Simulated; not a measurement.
# Cs2C2Se8, a composed functional: a self-consistent calculation at fixed positions

Program: an electronic-structure code (development build), plane waves with its own PAW datasets. The cell is a known structure type with other elements put in, at an estimated volume. It was generated, and needn't be a real material.

## Input

Lengths are in Å, energies in eV and positions fractional. Keys for the starting density, mixing and convergence are left out.

```yaml
crystal:
  lattice:
    - [5.586589, 0.0, 0.0]
    - [-2.588823, 6.980898, 0.0]
    - [-1.139768, -3.038134, 8.838487]
  atoms:
    - { symbol: Cs, position: [0.37517, 0.64348, 0.25853] }
    - { symbol: Cs, position: [0.62483, 0.35652, 0.74147] }
    - { symbol: C, position: [0.2537, 0.0084, 0.0099] }
    - { symbol: C, position: [0.7463, 0.9916, 0.9901] }
    - { symbol: Se, position: [0.0118, 0.0825, 0.8176] }
    - { symbol: Se, position: [0.9882, 0.9175, 0.1824] }
    - { symbol: Se, position: [0.6742, 0.2811, 0.1364] }
    - { symbol: Se, position: [0.3258, 0.7189, 0.8636] }
    - { symbol: Se, position: [0.0858, 0.186, 0.3682] }
    - { symbol: Se, position: [0.9142, 0.814, 0.6318] }
    - { symbol: Se, position: [0.7403, 0.2422, 0.3517] }
    - { symbol: Se, position: [0.2597, 0.7578, 0.6483] }
kpoints:
  mp_grid: { grid: [4, 3, 2], shift: [0.5, 0.0, 0.5] }
magnetization:
  spin_polarized: false
scf:
  occupations: { method: fermi_dirac }
  lower_state_search: "off"
hamiltonian:
  pseudopotentials: { kind: paw }
  xc: { exchange: r2scan, correlation: pbesol }
basis:
  ecutwfc: 500
```

## Result

- Free energy: -55758.7765 eV per cell, -4646.5647 eV per atom (its zero depends on the PAW datasets)
- Energy extrapolated to zero smearing: -55758.6763 eV per cell
- Valence electrons: 154
- k-points at the start of the run: 12
- Spin: not polarised

Electrons near each atom are the smooth valence density's integral over a sphere (radii in Å: Cs 1.40, C 1.06, Se 1.40). The spheres may overlap, only waves up to 11 Å⁻¹ are summed, and the values aren't ionic charges.

| Atom | Electrons |
|---|---|
| Cs 1 | 6.70 |
| Cs 2 | 6.70 |
| C 3 | 3.20 |
| C 4 | 3.20 |
| Se 5 | 15.23 |
| Se 6 | 15.23 |
| Se 7 | 15.23 |
| Se 8 | 15.23 |
| Se 9 | 15.58 |
| Se 10 | 15.58 |
| Se 11 | 15.59 |
| Se 12 | 15.59 |

Long-wave Fourier components of the smooth valence density, as its integral over the cell times exp(-iG·r), in electrons:

| h k l | d, Å | Re | Im |
|---|---|---|---|
| 0 0 1 | 8.838 | 0.43 | 0.00 |
| 0 1 0 | 6.602 | 31.1 | 0.00 |
| 0 1 -1 | 6.375 | 46.4 | 0.00 |
| 1 -1 0 | 5.133 | -3.05 | 0.00 |
| 1 0 0 | 5.093 | 28.3 | 0.00 |
| 1 0 -1 | 4.941 | -34.7 | 0.00 |
| 0 1 1 | 4.618 | -33.8 | 0.00 |
| 1 -1 1 | 4.472 | -3.90 | 0.00 |
| 0 0 2 | 4.419 | -35.3 | 0.00 |
| 1 -1 -1 | 4.406 | -0.36 | 0.00 |
| 0 1 -2 | 4.391 | -35.7 | 0.00 |
| 1 0 1 | 4.024 | 11.6 | 0.00 |
| 1 0 -2 | 3.807 | -22.1 | 0.00 |
| 1 1 -1 | 3.620 | 9.90 | 0.00 |

This state isn't known to be the ground state.
